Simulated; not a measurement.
# CuBa15O16, PBE +U: a self-consistent calculation at fixed positions

Program: an electronic-structure code (development build), plane waves with its own PAW datasets. The cell is a crystal's, with a point defect. It was generated, and needn't be a real material.

## Input

Lengths are in Å, energies in eV and positions fractional. Keys for the starting density, mixing and convergence are left out.

```yaml
crystal:
  lattice:
    - [-5.53077976, 5.53077976, 5.53077976]
    - [5.53077976, -5.53077976, 5.53077976]
    - [5.53077976, 5.53077976, -5.53077976]
  atoms:
    - { symbol: Cu, position: [0.0, 0.0, 0.0], spin: 2.0 }
    - { symbol: Ba, position: [0.0, 0.25, 0.75] }
    - { symbol: Ba, position: [0.0, 0.5, 0.5] }
    - { symbol: Ba, position: [0.0, 0.75, 0.25] }
    - { symbol: Ba, position: [0.25, 0.0, 0.75] }
    - { symbol: Ba, position: [0.25, 0.25, 0.5] }
    - { symbol: Ba, position: [0.25, 0.5, 0.25] }
    - { symbol: Ba, position: [0.25, 0.75, 0.0] }
    - { symbol: Ba, position: [0.5, 0.0, 0.5] }
    - { symbol: Ba, position: [0.5, 0.25, 0.25] }
    - { symbol: Ba, position: [0.5, 0.5, 0.0] }
    - { symbol: Ba, position: [0.5, 0.75, 0.75] }
    - { symbol: Ba, position: [0.75, 0.0, 0.25] }
    - { symbol: Ba, position: [0.75, 0.25, 0.0] }
    - { symbol: Ba, position: [0.75, 0.5, 0.75] }
    - { symbol: Ba, position: [0.75, 0.75, 0.5] }
    - { symbol: O, position: [0.5, 0.5, 0.5] }
    - { symbol: O, position: [0.5, 0.75, 0.25] }
    - { symbol: O, position: [0.5, 0.0, 0.0] }
    - { symbol: O, position: [0.5, 0.25, 0.75] }
    - { symbol: O, position: [0.75, 0.5, 0.25] }
    - { symbol: O, position: [0.743822252, 0.743822252, 0.0] }
    - { symbol: O, position: [0.743822252, 0.0, 0.743822252] }
    - { symbol: O, position: [0.75, 0.25, 0.5] }
    - { symbol: O, position: [0.0, 0.5, 0.0] }
    - { symbol: O, position: [0.0, 0.743822252, 0.743822252] }
    - { symbol: O, position: [0.0, 0.0, 0.5] }
    - { symbol: O, position: [0.0, 0.256177748, 0.256177748] }
    - { symbol: O, position: [0.25, 0.5, 0.75] }
    - { symbol: O, position: [0.25, 0.75, 0.5] }
    - { symbol: O, position: [0.256177748, 0.0, 0.256177748] }
    - { symbol: O, position: [0.256177748, 0.256177748, 0.0] }
kpoints:
  mp_grid: { grid: [3, 3, 3], shift: [0.0, 0.0, 0.0] }
magnetization:
  spin_polarized: true
scf:
  occupations: { method: gaussian, width: 0.0195 }
hamiltonian:
  pseudopotentials: { kind: paw }
  xc: pbe
  hubbard:
    projectors: all-electron-ortho-atomic
    sites: [{ species: Cu, l: d, u_eff: 4.5 }]
basis:
  ecutwfc: 420
total_charge: 1
```

## Result

- Free energy: -104989.5694 eV per cell, -3280.9240 eV per atom (its zero depends on the PAW datasets)
- Energy extrapolated to zero smearing: -104989.5676 eV per cell
- Valence electrons: 264
- k-points at the start of the run: 4
- Spin: collinear

Electrons near each atom are the smooth valence density's integral over a sphere (radii in Å: Cu 1.40, Ba 1.40, O 0.95). The spheres may overlap, only waves up to 11 Å⁻¹ are summed, and the values aren't ionic charges. The spin moments are the program's own, from other spheres that don't overlap.

| Atom | Electrons | Spin moment, μB |
|---|---|---|
| Cu 1 | 17.82 | 0.08 |
| Ba 2 | 7.41 | 0.00 |
| Ba 3 | 7.41 | 0.01 |
| Ba 4 | 7.41 | 0.00 |
| Ba 5 | 7.41 | 0.00 |
| Ba 6 | 7.41 | 0.00 |
| Ba 7 | 7.41 | 0.00 |
| Ba 8 | 7.41 | 0.00 |
| Ba 9 | 7.41 | 0.01 |
| Ba 10 | 7.41 | 0.00 |
| Ba 11 | 7.41 | 0.01 |
| Ba 12 | 7.41 | 0.00 |
| Ba 13 | 7.41 | 0.00 |
| Ba 14 | 7.41 | 0.00 |
| Ba 15 | 7.41 | 0.00 |
| Ba 16 | 7.41 | 0.00 |
| O 17 | 5.56 | 0.07 |
| O 18 | 5.57 | 0.06 |
| O 19 | 5.56 | 0.07 |
| O 20 | 5.57 | 0.06 |
| O 21 | 5.57 | 0.06 |
| O 22 | 5.51 | 0.18 |
| O 23 | 5.51 | 0.18 |
| O 24 | 5.57 | 0.06 |
| O 25 | 5.56 | 0.07 |
| O 26 | 5.51 | 0.18 |
| O 27 | 5.56 | 0.07 |
| O 28 | 5.51 | 0.18 |
| O 29 | 5.57 | 0.06 |
| O 30 | 5.57 | 0.06 |
| O 31 | 5.51 | 0.18 |
| O 32 | 5.51 | 0.18 |

Eigenvalues of the Hubbard occupation matrices (spin up; spin down):

- Cu 1 3d: 1.00 1.00 1.00 1.00 1.00; 0.96 0.96 1.00 1.00 1.00

Long-wave Fourier components of the smooth valence density, as its integral over the cell times exp(-iG·r), in electrons:

| h k l | d, Å | Re | Im |
|---|---|---|---|
| 1 0 0 | 7.822 | 8.93 | 0.00 |
| 0 0 1 | 7.822 | 8.93 | 0.00 |
| 0 1 0 | 7.822 | 8.93 | 0.00 |
| 0 1 -1 | 7.822 | 8.93 | 0.00 |
| 1 0 -1 | 7.822 | 8.93 | 0.00 |
| 1 -1 0 | 7.822 | 8.93 | 0.00 |
| 1 1 -1 | 5.531 | 10.4 | 0.00 |
| 1 -1 1 | 5.531 | 10.4 | 0.00 |
| 1 -1 -1 | 5.531 | 10.4 | 0.00 |
| 1 1 0 | 4.516 | 9.95 | 0.00 |
| 1 1 -2 | 4.516 | 9.95 | 0.00 |
| 0 1 1 | 4.516 | 9.95 | 0.00 |
| 0 1 -2 | 4.516 | 9.95 | 0.00 |
| 0 2 -1 | 4.516 | 9.95 | 0.00 |

This state isn't known to be the ground state.
